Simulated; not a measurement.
# NCu3, a composed functional: a self-consistent calculation at fixed positions

Program: an electronic-structure code (development build), plane waves with its own PAW datasets. The cell matches entry 1536894 of the Crystallography Open Database, at 0.971 times its volume per atom.

## Input

Lengths are in Å, energies in eV and positions fractional. Keys for the starting density, mixing and convergence are left out.

```yaml
crystal:
  lattice:
    - [3.77714734, 0.0, 0.0]
    - [0.0, 3.77714734, 0.0]
    - [0.0, 0.0, 3.77714734]
  atoms:
    - { symbol: "N", position: [0.0, 0.0, 0.0] }
    - { symbol: Cu, position: [0.5, 0.0, 0.0], spin: 1.0 }
    - { symbol: Cu, position: [0.0, 0.5, 0.0], spin: 1.0 }
    - { symbol: Cu, position: [0.0, 0.0, 0.5], spin: 1.0 }
kpoints:
  mp_grid: { grid: [3, 3, 3], shift: [0, 0, 0] }
magnetization:
  spin_polarized: true
scf:
  occupations: { method: fermi_dirac, width: 0.0415 }
hamiltonian:
  pseudopotentials: { kind: paw }
  xc: { exchange: pbesol, correlation: pbesol, exx: { coeff: 0.277 } }
basis:
  ecutwfc: 420
```

## Result

The hybrid ran on the mesh above. Its free energy and density were then corrected to a 5×5×5 mesh, by adding the change that a PBEsol run showed between the two meshes.

- Free energy: -20177.5565 eV per cell, -5044.3891 eV per atom (its zero depends on the PAW datasets)
- Valence electrons: 62
- k-points at the start of the run: 4
- Spin: collinear, with every site's spin moment under 0.01 μB

Electrons near each atom are the smooth valence density's integral over a sphere (radii in Å: N 1.02, Cu 1.40). The spheres may overlap, only waves up to 11 Å⁻¹ are summed, and the values aren't ionic charges.

| Atom | Electrons |
|---|---|
| N 1 | 5.18 |
| Cu 2 | 19.14 |
| Cu 3 | 19.14 |
| Cu 4 | 19.14 |

Long-wave Fourier components of the smooth valence density, as its integral over the cell times exp(-iG·r), in electrons:

| h k l | d, Å | Re | Im |
|---|---|---|---|
| 0 0 1 | 3.777 | 19.8 | 0.00 |
| 0 1 0 | 3.777 | 19.8 | 0.00 |
| 1 0 0 | 3.777 | 19.8 | 0.00 |
| 0 1 1 | 2.671 | -10.8 | 0.00 |
| 0 1 -1 | 2.671 | -10.8 | 0.00 |
| 1 0 1 | 2.671 | -10.8 | 0.00 |
| 1 0 -1 | 2.671 | -10.8 | 0.00 |
| 1 1 0 | 2.671 | -10.8 | 0.00 |
| 1 -1 0 | 2.671 | -10.8 | 0.00 |
| 1 1 1 | 2.181 | -34.3 | 0.00 |
| 1 1 -1 | 2.181 | -34.3 | 0.00 |
| 1 -1 1 | 2.181 | -34.3 | 0.00 |
| 1 -1 -1 | 2.181 | -34.3 | 0.00 |
| 0 0 2 | 1.889 | 34.6 | 0.00 |

This state isn't known to be the ground state.
